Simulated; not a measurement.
# F6KTl2Mo, PBE: a self-consistent calculation at fixed positions

Program: an electronic-structure code (development build), plane waves with its own PAW datasets. The cell is disordered. It was generated, and needn't be a real material.

## Input

Lengths are in Å, energies in eV and positions fractional. Keys for the starting density, mixing and convergence are left out.

```yaml
crystal:
  lattice:
    - [5.842835, 0.27313, 0.92388]
    - [1.386697, 6.258173, 0.087239]
    - [0.219324, 0.922971, 5.474682]
  atoms:
    - { symbol: F, position: [0.586283, 0.512858, 0.911288] }
    - { symbol: F, position: [0.00586, 0.477582, 0.019113] }
    - { symbol: F, position: [0.826518, 0.682178, 0.286247] }
    - { symbol: F, position: [0.899953, 0.450478, 0.723245] }
    - { symbol: F, position: [0.55015, 0.98498, 0.752049] }
    - { symbol: F, position: [0.594737, 0.703286, 0.581884] }
    - { symbol: K, position: [0.042748, 0.976277, 0.892878] }
    - { symbol: Tl, position: [0.43867, 0.040374, 0.262097] }
    - { symbol: Tl, position: [0.768311, 0.298522, 0.39488] }
    - { symbol: Mo, position: [0.238614, 0.603845, 0.430104] }
kpoints:
  mp_grid: { grid: [3, 3, 4], shift: [0.0, 0.0, 0.0] }
magnetization:
  spin_polarized: false
scf:
  occupations: { method: fermi_dirac }
  lower_state_search: "off"
hamiltonian:
  pseudopotentials: { kind: paw }
  xc: pbe
basis:
  ecutwfc: 420
```

## Result

- Free energy: -34219.4647 eV per cell, -3421.9465 eV per atom (its zero depends on the PAW datasets)
- Energy extrapolated to zero smearing: -34219.2289 eV per cell
- Valence electrons: 91
- k-points at the start of the run: 19
- Spin: not polarised

Electrons near each atom are the smooth valence density's integral over a sphere (radii in Å: F 0.96, K 1.40, Tl 1.40, Mo 1.40). The spheres may overlap, only waves up to 11 Å⁻¹ are summed, and the values aren't ionic charges.

| Atom | Electrons |
|---|---|
| F 1 | 6.51 |
| F 2 | 6.56 |
| F 3 | 6.57 |
| F 4 | 6.54 |
| F 5 | 6.59 |
| F 6 | 6.52 |
| K 7 | 7.80 |
| Tl 8 | 11.11 |
| Tl 9 | 11.13 |
| Mo 10 | 11.91 |

Long-wave Fourier components of the smooth valence density, as its integral over the cell times exp(-iG·r), in electrons:

| h k l | d, Å | Re | Im |
|---|---|---|---|
| 0 1 0 | 6.129 | -12.3 | 5.75 |
| 1 0 0 | 5.643 | -3.30 | 11.8 |
| 0 0 1 | 5.390 | -9.38 | -4.27 |
| 1 1 0 | 4.736 | -7.84 | -11.0 |
| 0 1 1 | 4.360 | 3.17 | -4.45 |
| 1 0 1 | 4.254 | 3.85 | -0.32 |
| 1 1 1 | 4.082 | 4.95 | 1.33 |
| 0 1 -1 | 3.794 | 6.39 | -3.94 |
| 1 -1 0 | 3.741 | -19.0 | -4.18 |
| 1 0 -1 | 3.618 | 12.4 | -2.21 |
| 1 1 -1 | 3.194 | -11.5 | -5.56 |
| 1 -1 1 | 3.104 | 3.17 | -1.53 |
| 0 2 0 | 3.064 | 19.6 | -7.48 |
| 1 -1 -1 | 3.043 | 15.8 | -15.0 |

This state isn't known to be the ground state.
